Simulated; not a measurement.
# Br6C2H2, PBE0: a self-consistent calculation at fixed positions

Program: an electronic-structure code (development build), plane waves with its own PAW datasets. The cell matches entry 1504397 of the Crystallography Open Database, at 1.025 times its volume per atom.

## Input

Lengths are in Å, energies in eV and positions fractional. Keys for the starting density, mixing and convergence are left out.

```yaml
crystal:
  lattice:
    - [6.363555, 0.0, 0.0]
    - [-3.181777, 5.511004, 0.0]
    - [0.0, 0.0, 7.209521]
  atoms:
    - { symbol: Br, position: [0.69166, 0.63432, 0.0] }
    - { symbol: Br, position: [0.05734, 0.69166, 0.5] }
    - { symbol: Br, position: [0.36568, 0.05734, 0.0] }
    - { symbol: Br, position: [0.30834, 0.36568, 0.5] }
    - { symbol: Br, position: [0.94266, 0.30834, 0.0] }
    - { symbol: Br, position: [0.63432, 0.94266, 0.5] }
    - { symbol: C, position: [0.6667, 0.3333, 0.08] }
    - { symbol: C, position: [0.3334, 0.6667, 0.58] }
    - { symbol: H, position: [0.6667, 0.3333, 0.231] }
    - { symbol: H, position: [0.3334, 0.6667, 0.731] }
kpoints:
  mp_grid: { grid: [2, 2, 2], shift: [0, 0, 0] }
magnetization:
  spin_polarized: false
scf:
  occupations: { method: fermi_dirac }
hamiltonian:
  pseudopotentials: { kind: paw }
  xc: pbe0
basis:
  ecutwfc: 420
```

## Result

The hybrid ran on the mesh above. Its free energy and density were then corrected to a 3×3×3 mesh, by adding the change that a PBE run showed between the two meshes.

- Free energy: -17242.8232 eV per cell, -1724.2823 eV per atom (its zero depends on the PAW datasets)
- Valence electrons: 52
- k-points at the start of the run: 8
- Spin: not polarised

Electrons near each atom are the smooth valence density's integral over a sphere (radii in Å: Br 1.40, C 1.06, H 0.66). The spheres may overlap, only waves up to 11 Å⁻¹ are summed, and the values aren't ionic charges.

| Atom | Electrons |
|---|---|
| Br 1 | 6.19 |
| Br 2 | 6.19 |
| Br 3 | 6.19 |
| Br 4 | 6.19 |
| Br 5 | 6.19 |
| Br 6 | 6.19 |
| C 7 | 4.07 |
| C 8 | 4.07 |
| H 9 | 0.88 |
| H 10 | 0.88 |

Long-wave Fourier components of the smooth valence density, as its integral over the cell times exp(-iG·r), in electrons:

| h k l | d, Å | Re | Im |
|---|---|---|---|
| 0 1 0 | 5.511 | -5.03 | 0.00 |
| 1 0 0 | 5.511 | -5.03 | 0.00 |
| 1 -1 0 | 5.511 | -5.03 | 0.00 |
| 0 1 1 | 4.378 | -3.66 | -9.53 |
| 0 1 -1 | 4.378 | 3.66 | -9.53 |
| 1 0 1 | 4.378 | 3.67 | 9.52 |
| 1 0 -1 | 4.378 | -3.66 | 9.53 |
| 1 -1 1 | 4.378 | -3.67 | -9.52 |
| 1 -1 -1 | 4.378 | 3.66 | -9.53 |
| 0 0 2 | 3.605 | 23.4 | -5.04 |
| 1 1 0 | 3.182 | -2.57 | 0.00 |
| 1 -2 0 | 3.182 | -2.57 | 0.00 |
| 2 -1 0 | 3.182 | -2.57 | 0.00 |
| 0 1 2 | 3.017 | -1.09 | 1.94 |

This state isn't known to be the ground state.
